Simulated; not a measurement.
# K2, r2SCAN: a self-consistent calculation at fixed positions

Program: an electronic-structure code (development build), plane waves with its own PAW datasets. The cell is a known structure type with other elements put in, then strained and with its atoms displaced. It was generated, and needn't be a real material.

## Input

Lengths are in Å, energies in eV and positions fractional. Keys for the starting density, mixing and convergence are left out.

```yaml
crystal:
  lattice:
    - [2.112839, 3.427018, 0.081763]
    - [-2.062156, 3.397756, 0.020237]
    - [0.097957, 0.09376, 6.661116]
  atoms:
    - { symbol: K, position: [0.315242, 0.34807, 0.247843] }
    - { symbol: K, position: [0.704856, 0.657386, 0.763053] }
kpoints:
  mp_grid: { grid: [5, 5, 3], shift: [0.5, 0.0, 0.0] }
magnetization:
  spin_polarized: false
scf:
  occupations: { method: fermi_dirac }
  lower_state_search: "off"
hamiltonian:
  pseudopotentials: { kind: paw }
  xc: r2scan
basis:
  ecutwfc: 500
```

## Result

- Free energy: -3084.4652 eV per cell, -1542.2326 eV per atom (its zero depends on the PAW datasets)
- Energy extrapolated to zero smearing: -3084.4422 eV per cell
- Valence electrons: 18
- k-points at the start of the run: 38
- Spin: not polarised

Electrons near each atom are the smooth valence density's integral over a sphere (radii in Å: K 1.40). The spheres may overlap, only waves up to 11 Å⁻¹ are summed, and the values aren't ionic charges.

| Atom | Electrons |
|---|---|
| K 1 | 7.84 |
| K 2 | 7.84 |

Long-wave Fourier components of the smooth valence density, as its integral over the cell times exp(-iG·r), in electrons:

| h k l | d, Å | Re | Im |
|---|---|---|---|
| 0 0 1 | 6.657 | 0.73 | -0.02 |
| 1 0 0 | 3.582 | -3.86 | 0.24 |
| 0 1 0 | 3.538 | -6.37 | 0.11 |
| 1 1 0 | 3.411 | -6.44 | 0.52 |
| 0 0 2 | 3.328 | -10.8 | 0.74 |
| 1 0 1 | 3.208 | -10.1 | 0.98 |
| 0 1 -1 | 3.137 | 8.32 | 0.14 |
| 0 1 1 | 3.112 | -8.81 | 0.45 |
| 1 0 -1 | 3.103 | 9.54 | -0.28 |
| 1 1 1 | 3.072 | 7.97 | -0.92 |
| 1 1 -1 | 3.001 | -8.42 | 0.39 |
| 1 0 2 | 2.489 | 2.05 | -0.27 |
| 0 1 -2 | 2.436 | 5.18 | 0.27 |
| 1 1 2 | 2.417 | 5.23 | -0.78 |

This state isn't known to be the ground state.
